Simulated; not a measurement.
# Cl4Nb2S4, r2SCAN +U: a self-consistent calculation at fixed positions

Program: an electronic-structure code (development build), plane waves with its own PAW datasets. The cell is strained, with displaced atoms. It was generated, and needn't be a real material.

## Input

Lengths are in Å, energies in eV and positions fractional. Keys for the starting density, mixing and convergence are left out.

```yaml
crystal:
  lattice:
    - [6.419345, -0.017422, 0.252811]
    - [3.225062, -5.836364, 0.18692]
    - [2.207729, 0.061483, -6.229818]
  atoms:
    - { symbol: Cl, position: [0.451591, 0.549582, 0.227824] }
    - { symbol: Cl, position: [0.000582, 0.583389, 0.778184] }
    - { symbol: Cl, position: [0.56919, 0.412391, 0.774249] }
    - { symbol: Cl, position: [0.992898, 0.431275, 0.255461] }
    - { symbol: Nb, position: [0.138281, 0.719271, 0.994118] }
    - { symbol: Nb, position: [0.852846, 0.276983, 0.996944] }
    - { symbol: S, position: [0.839197, 0.017873, 0.370922] }
    - { symbol: S, position: [0.155257, 0.997669, 0.675213] }
    - { symbol: S, position: [0.654114, 0.011005, 0.150313] }
    - { symbol: S, position: [0.342663, 0.989973, 0.832355] }
kpoints:
  mp_grid: { grid: [4, 3, 3], shift: [0.5, 0.5, 0.5] }
magnetization:
  spin_polarized: false
scf:
  occupations: { method: fermi_dirac }
  lower_state_search: "off"
hamiltonian:
  pseudopotentials: { kind: paw }
  xc: r2scan
  hubbard: { projectors: atomic, sites: [{ species: Nb, l: d, u_eff: 3.07 }] }
basis:
  ecutwfc: 500
```

## Result

- Free energy: -17086.7423 eV per cell, -1708.6742 eV per atom (its zero depends on the PAW datasets)
- Energy extrapolated to zero smearing: -17086.7419 eV per cell
- Valence electrons: 78
- k-points at the start of the run: 18
- Spin: not polarised

Electrons near each atom are the smooth valence density's integral over a sphere (radii in Å: Cl 1.28, Nb 1.40, S 1.32). The spheres may overlap, only waves up to 11 Å⁻¹ are summed, and the values aren't ionic charges.

| Atom | Electrons |
|---|---|
| Cl 1 | 6.27 |
| Cl 2 | 6.30 |
| Cl 3 | 6.28 |
| Cl 4 | 6.20 |
| Nb 5 | 11.10 |
| Nb 6 | 11.11 |
| S 7 | 5.20 |
| S 8 | 5.82 |
| S 9 | 5.29 |
| S 10 | 5.78 |

Eigenvalues of the Hubbard occupation matrices (for one spin):

- Nb 5 4d: 0.43 0.46 0.54 0.60 0.69
- Nb 6 4d: 0.42 0.50 0.53 0.61 0.66

Long-wave Fourier components of the smooth valence density, as the integral over the cell of the density times exp(-iG·r), in electrons:

| h k l | d, Å | Re | Im |
|---|---|---|---|
| 0 0 1 | 6.311 | 23.9 | 1.47 |
| 0 1 0 | 5.827 | -5.64 | -1.33 |
| 1 1 0 | 5.455 | 15.7 | 1.21 |
| 1 0 0 | 5.402 | 13.4 | 1.34 |
| 1 0 1 | 4.796 | 14.5 | 0.73 |
| 1 1 1 | 4.770 | 14.1 | 1.44 |
| 0 1 -1 | 4.326 | -3.77 | -1.11 |
| 0 1 1 | 4.237 | -6.58 | 2.10 |
| 1 1 -1 | 3.689 | 2.88 | 0.02 |
| 1 0 -1 | 3.645 | -0.97 | -0.87 |
| 1 2 0 | 3.299 | -13.6 | -2.55 |
| 1 -1 0 | 3.265 | -14.8 | -1.64 |
| 0 0 2 | 3.155 | -4.43 | 2.81 |
| 2 1 1 | 3.151 | 6.32 | 0.74 |

This state isn't known to be the ground state.
